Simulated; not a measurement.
# N2H2W6, a composed functional: a self-consistent calculation at fixed positions

Program: an electronic-structure code (development build), plane waves with its own PAW datasets. The cell is a known structure type with other elements put in, at an estimated volume. It was generated, and needn't be a real material.

## Input

Lengths are in Å, energies in eV and positions fractional. Keys for the starting density, mixing and convergence are left out.

```yaml
crystal:
  lattice:
    - [0.0, 5.233549, 0.0]
    - [5.233549, 0.0, 0.0]
    - [2.616775, 2.616775, -3.937855]
  atoms:
    - { symbol: "N", position: [0.0, 0.0, 0.0] }
    - { symbol: "N", position: [0.5, 0.5, 0.0] }
    - { symbol: H, position: [0.75, 0.25, 0.5] }
    - { symbol: H, position: [0.25, 0.75, 0.5] }
    - { symbol: W, position: [0.685, 0.185, 0.0] }
    - { symbol: W, position: [0.185, 0.315, 0.0] }
    - { symbol: W, position: [0.315, 0.815, 0.0] }
    - { symbol: W, position: [0.815, 0.685, 0.0] }
    - { symbol: W, position: [0.25, 0.25, 0.5] }
    - { symbol: W, position: [0.75, 0.75, 0.5] }
kpoints:
  mp_grid: { grid: [4, 4, 5], shift: [0.0, 0.0, 0.5] }
magnetization:
  spin_polarized: false
scf:
  occupations: { method: cold, width: 0.0331 }
  lower_state_search: "off"
hamiltonian:
  pseudopotentials: { kind: paw }
  xc: { exchange: rpbe, correlation: vwn5 }
total_charge: -2
basis:
  ecutwfc: 420
```

## Result

- Free energy: -63664.2112 eV per cell, -6366.4211 eV per atom (its zero depends on the PAW datasets)
- Energy extrapolated to zero smearing: -63664.2108 eV per cell
- Valence electrons: 98
- k-points at the start of the run: 27
- Spin: not polarised

Electrons near each atom are the smooth valence density's integral over a sphere (radii in Å: N 1.02, H 0.66, W 1.40). The spheres may overlap, only waves up to 11 Å⁻¹ are summed, and the values aren't ionic charges.

| Atom | Electrons |
|---|---|
| N 1 | 6.02 |
| N 2 | 6.02 |
| H 3 | 0.58 |
| H 4 | 0.58 |
| W 5 | 13.72 |
| W 6 | 13.72 |
| W 7 | 13.72 |
| W 8 | 13.72 |
| W 9 | 13.42 |
| W 10 | 13.42 |

Long-wave Fourier components of the smooth valence density, as its integral over the cell times exp(-iG·r), in electrons:

| h k l | d, Å | Re | Im |
|---|---|---|---|
| 0 0 1 | 3.938 | 25.2 | 0.00 |
| 1 1 1 | 3.701 | 18.5 | 0.00 |
| 1 -1 0 | 3.701 | 18.5 | 0.00 |
| 1 1 0 | 2.697 | -9.83 | 0.00 |
| 1 1 2 | 2.697 | -9.83 | 0.00 |
| 1 -1 1 | 2.697 | -9.83 | 0.00 |
| 1 -1 -1 | 2.697 | -9.83 | 0.00 |
| 0 2 1 | 2.617 | 2.38 | 0.00 |
| 2 0 1 | 2.617 | 2.38 | 0.00 |
| 1 2 1 | 2.244 | 13.1 | 0.00 |
| 1 2 2 | 2.244 | 13.1 | 0.00 |
| 1 -2 0 | 2.244 | -13.1 | 0.00 |
| 1 -2 -1 | 2.244 | -13.1 | 0.00 |
| 2 1 1 | 2.244 | -13.1 | 0.00 |

This state isn't known to be the ground state.
